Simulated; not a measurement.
# BaB2O5Cu2S2Ag, a composed functional +U: a self-consistent calculation at fixed positions

Program: an electronic-structure code (development build), plane waves with its own PAW datasets. The cell is a stack of two films. It was generated, and needn't be a real material.

## Input

Lengths are in Å, energies in eV and positions fractional. Keys for the starting density, mixing and convergence are left out.

```yaml
crystal:
  lattice:
    - [3.822084, 0.002895, 0.011771]
    - [0.348747, 6.199681, 0.040751]
    - [0.026496, 0.054867, 8.548241]
  atoms:
    - { symbol: Ba, position: [0.312749, 0.724563, 0.176411], spin: 0.0 }
    - { symbol: B, position: [0.906061, 0.402404, 0.391666], spin: 0.0 }
    - { symbol: B, position: [0.70231, 0.035797, 0.392771], spin: 0.0 }
    - { symbol: O, position: [0.804468, 0.220879, 0.469966], spin: 0.0 }
    - { symbol: O, position: [0.064305, 0.535546, 0.48229], spin: 0.0 }
    - { symbol: O, position: [0.546549, 0.91192, 0.482241], spin: 0.0 }
    - { symbol: O, position: [0.846061, 0.435253, 0.230177], spin: 0.0 }
    - { symbol: O, position: [0.776658, 0.010318, 0.229287], spin: 0.0 }
    - { symbol: Cu, position: [0.810721, 0.224215, 0.076512], spin: 1.0 }
    - { symbol: S, position: [0.796967, 0.007686, 0.799695], spin: 0.0 }
    - { symbol: S, position: [0.304381, 0.485897, 0.915699], spin: 0.0 }
    - { symbol: Cu, position: [0.798642, 0.642266, 0.795813], spin: 1.0 }
    - { symbol: Ag, position: [0.299632, 0.231374, 0.683523], spin: 0.0 }
kpoints:
  mp_grid: { grid: [5, 3, 2], shift: [0.0, 0.0, 0.0] }
magnetization:
  spin_polarized: true
scf:
  occupations: { method: fermi_dirac }
hamiltonian:
  pseudopotentials: { kind: paw }
  xc: { exchange: { rpbe: 0.73, pbe: 0.27 }, correlation: lyp }
  hubbard:
    projectors: all-electron-ortho-atomic
    sites: [{ species: Cu, l: d, u_eff: 1.03 }]
basis:
  ecutwfc: 420
```

## Result

- Free energy: -31779.1864 eV per cell, -2444.5528 eV per atom (its zero depends on the PAW datasets)
- Energy extrapolated to zero smearing: -31779.0771 eV per cell
- Valence electrons: 115
- k-points at the start of the run: 16
- Spin: collinear
- Total spin moment of the cell: about 0.4 μB

Electrons near each atom are the smooth valence density's integral over a sphere (radii in Å: Ba 1.40, B 1.15, O 0.95, Cu 1.40, S 1.32, Ag 1.40). The spheres may overlap, only waves up to 11 Å⁻¹ are summed, and the values aren't ionic charges. The spin moments are the program's own, from other spheres that don't overlap.

| Atom | Electrons | Spin moment, μB |
|---|---|---|
| Ba 1 | 7.46 | 0.00 |
| B 2 | 5.50 | 0.00 |
| B 3 | 5.62 | 0.00 |
| O 4 | 6.04 | -0.01 |
| O 5 | 5.80 | 0.00 |
| O 6 | 5.86 | -0.02 |
| O 7 | 5.87 | 0.05 |
| O 8 | 5.86 | 0.05 |
| Cu 9 | 18.75 | 0.30 |
| S 10 | 5.20 | 0.02 |
| S 11 | 5.38 | 0.01 |
| Cu 12 | 18.39 | 0.00 |
| Ag 13 | 17.89 | -0.01 |

Long-wave Fourier components of the smooth valence density, as its integral over the cell times exp(-iG·r), in electrons:

| h k l | d, Å | Re | Im |
|---|---|---|---|
| 0 0 1 | 8.548 | 4.14 | 8.50 |
| 0 1 0 | 6.199 | -6.27 | -19.5 |
| 0 1 1 | 5.049 | -8.57 | -7.65 |
| 0 1 -1 | 4.988 | -0.99 | 7.40 |
| 0 0 2 | 4.274 | -13.3 | -9.19 |
| 1 0 0 | 3.816 | 10.2 | 27.3 |
| 0 1 2 | 3.540 | -19.5 | -19.7 |
| 0 1 -2 | 3.498 | 28.3 | -2.41 |
| 1 0 1 | 3.491 | 15.6 | 9.49 |
| 1 0 -1 | 3.477 | -5.42 | 18.6 |
| 1 1 0 | 3.335 | -11.0 | -0.31 |
| 1 -1 0 | 3.170 | -11.1 | 7.35 |
| 1 1 1 | 3.119 | 17.4 | -36.5 |
| 0 2 0 | 3.099 | -16.4 | -19.1 |

This state isn't known to be the ground state.
